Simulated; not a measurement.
# PrO3Ba, r2SCAN +U with spin-orbit coupling: a self-consistent calculation at fixed positions

Program: an electronic-structure code (development build), plane waves with its own PAW datasets. The cell is a known structure type with other elements put in, at an estimated volume. It was generated, and needn't be a real material.

## Input

Lengths are in Å, energies in eV and positions fractional. Keys for the starting density, mixing and convergence are left out.

```yaml
crystal:
  lattice:
    - [4.56726364, 0.0, 0.0]
    - [0.0, 4.56726364, 0.0]
    - [0.0, 0.0, 4.56726364]
  atoms:
    - { symbol: Pr, position: [0.0, 0.0, 0.0] }
    - { symbol: O, position: [0.5, 0.0, 0.0] }
    - { symbol: O, position: [0.0, 0.5, 0.0] }
    - { symbol: O, position: [0.0, 0.0, 0.5] }
    - { symbol: Ba, position: [0.5, 0.5, 0.5] }
kpoints:
  mp_grid: { grid: [4, 4, 4], shift: [0.5, 0.5, 0.5] }
magnetization:
  noncollinear: true
  spin_orbit: true
scf:
  occupations: { method: fermi_dirac, width: 0.0655 }
hamiltonian:
  pseudopotentials: { kind: paw_fr }
  xc: r2scan
  hubbard:
    projectors: all-electron-ortho-atomic
    sites: [{ species: Pr, l: f, u: 6.59, j: 0.46 }]
basis:
  ecutwfc: 500
```

## Result

- Free energy: -14593.9744 eV per cell, -2918.7949 eV per atom (its zero depends on the PAW datasets)
- Energy extrapolated to zero smearing: -14593.9587 eV per cell
- Valence electrons: 41
- k-points at the start of the run: 32 (the crystal's symmetry wasn't imposed)
- Spin: spinor wavefunctions, with every site's spin moment under 0.01 μB

Electrons near each atom are the smooth valence density's integral over a sphere (radii in Å: Pr 1.40, O 0.95, Ba 1.40). The spheres may overlap, only waves up to 11 Å⁻¹ are summed, and the values aren't ionic charges.

| Atom | Electrons |
|---|---|
| Pr 1 | 10.46 |
| O 2 | 5.63 |
| O 3 | 5.64 |
| O 4 | 5.63 |
| Ba 5 | 7.26 |

Eigenvalues of the Hubbard occupation matrices (spin and orbital together):

- Pr 1 4f: 0.01 0.01 0.02 0.02 0.02 0.02 0.02 0.02 0.05 0.05 0.06 0.06 0.77 0.77

Long-wave Fourier components of the smooth valence density, as the integral over the cell of the density times exp(-iG·r), in electrons:

| h k l | d, Å | Re | Im |
|---|---|---|---|
| 0 0 1 | 4.567 | 8.14 | 0.00 |
| 0 1 0 | 4.567 | 8.11 | 0.00 |
| 1 0 0 | 4.567 | 8.14 | 0.00 |
| 0 1 1 | 3.229 | 5.11 | 0.00 |
| 0 1 -1 | 3.229 | 5.09 | 0.00 |
| 1 0 1 | 3.229 | 5.12 | 0.00 |
| 1 0 -1 | 3.229 | 5.13 | 0.00 |
| 1 1 0 | 3.229 | 5.09 | 0.00 |
| 1 -1 0 | 3.229 | 5.11 | 0.00 |
| 1 1 1 | 2.637 | -10.6 | 0.00 |
| 1 1 -1 | 2.637 | -10.6 | 0.00 |
| 1 -1 1 | 2.637 | -10.6 | 0.00 |
| 1 -1 -1 | 2.637 | -10.5 | 0.00 |
| 0 0 2 | 2.284 | 15.8 | 0.00 |

A later search on this cell and these settings reached a state 362 meV per atom lower, so the state above isn't the ground state. An open f shell has many self-consistent states, and a run often ends in a higher one.
